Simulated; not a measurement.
# Te4In2Ag2, PBE: a self-consistent calculation at fixed positions

Program: an electronic-structure code (development build), plane waves with its own PAW datasets. The cell matches entry 1509413 of the Crystallography Open Database, at 1.043 times its volume per atom.

## Input

Lengths are in Å, energies in eV and positions fractional. Keys for the starting density, mixing and convergence are left out.

```yaml
crystal:
  lattice:
    - [0.0, 6.496581, 0.0]
    - [6.496581, 0.0, 0.0]
    - [3.248291, 3.248291, -6.3688]
  atoms:
    - { symbol: Te, position: [0.375, 0.375, 0.75] }
    - { symbol: Te, position: [0.625, 0.125, 0.25] }
    - { symbol: Te, position: [0.875, 0.875, 0.75] }
    - { symbol: Te, position: [0.125, 0.625, 0.25] }
    - { symbol: In, position: [0.5, 0.5, 0.0] }
    - { symbol: In, position: [0.25, 0.75, 0.5] }
    - { symbol: Ag, position: [0.0, 0.0, 0.0] }
    - { symbol: Ag, position: [0.75, 0.25, 0.5] }
kpoints:
  mp_grid: { grid: [3, 3, 3], shift: [0.0, 0.0, 0.5] }
magnetization:
  spin_polarized: false
scf:
  occupations: { method: fermi_dirac }
  lower_state_search: "off"
hamiltonian:
  pseudopotentials: { kind: paw }
  xc: pbe
basis:
  ecutwfc: 420
```

## Result

- Free energy: -54298.8674 eV per cell, -6787.3584 eV per atom (its zero depends on the PAW datasets)
- Energy extrapolated to zero smearing: -54298.8670 eV per cell
- Valence electrons: 128
- k-points at the start of the run: 6
- Spin: not polarised

Electrons near each atom are the smooth valence density's integral over a sphere (radii in Å: Te 1.40, In 1.40, Ag 1.40). The spheres may overlap, only waves up to 11 Å⁻¹ are summed, and the values aren't ionic charges.

| Atom | Electrons |
|---|---|
| Te 1 | 14.16 |
| Te 2 | 14.16 |
| Te 3 | 14.16 |
| Te 4 | 14.16 |
| In 5 | 11.47 |
| In 6 | 11.47 |
| Ag 7 | 18.05 |
| Ag 8 | 18.05 |

Long-wave Fourier components of the smooth valence density, as its integral over the cell times exp(-iG·r), in electrons:

| h k l | d, Å | Re | Im |
|---|---|---|---|
| 0 1 0 | 5.787 | 6.00 | -6.00 |
| 0 1 1 | 5.787 | 6.00 | 6.00 |
| 1 0 0 | 5.787 | 6.00 | 6.00 |
| 1 0 1 | 5.787 | 6.00 | -6.00 |
| 1 1 0 | 3.726 | 46.5 | 44.3 |
| 1 1 2 | 3.726 | 46.5 | -44.3 |
| 1 -1 1 | 3.726 | 46.5 | 44.3 |
| 1 -1 -1 | 3.726 | 46.5 | -44.3 |
| 0 1 -1 | 3.554 | 5.56 | 5.56 |
| 1 0 -1 | 3.554 | 5.56 | -5.56 |
| 0 1 2 | 3.554 | 5.56 | -5.56 |
| 1 0 2 | 3.554 | 5.56 | 5.56 |
| 0 2 1 | 3.248 | 2.62 | 0.00 |
| 2 0 1 | 3.248 | 2.62 | 0.00 |

This state isn't known to be the ground state.
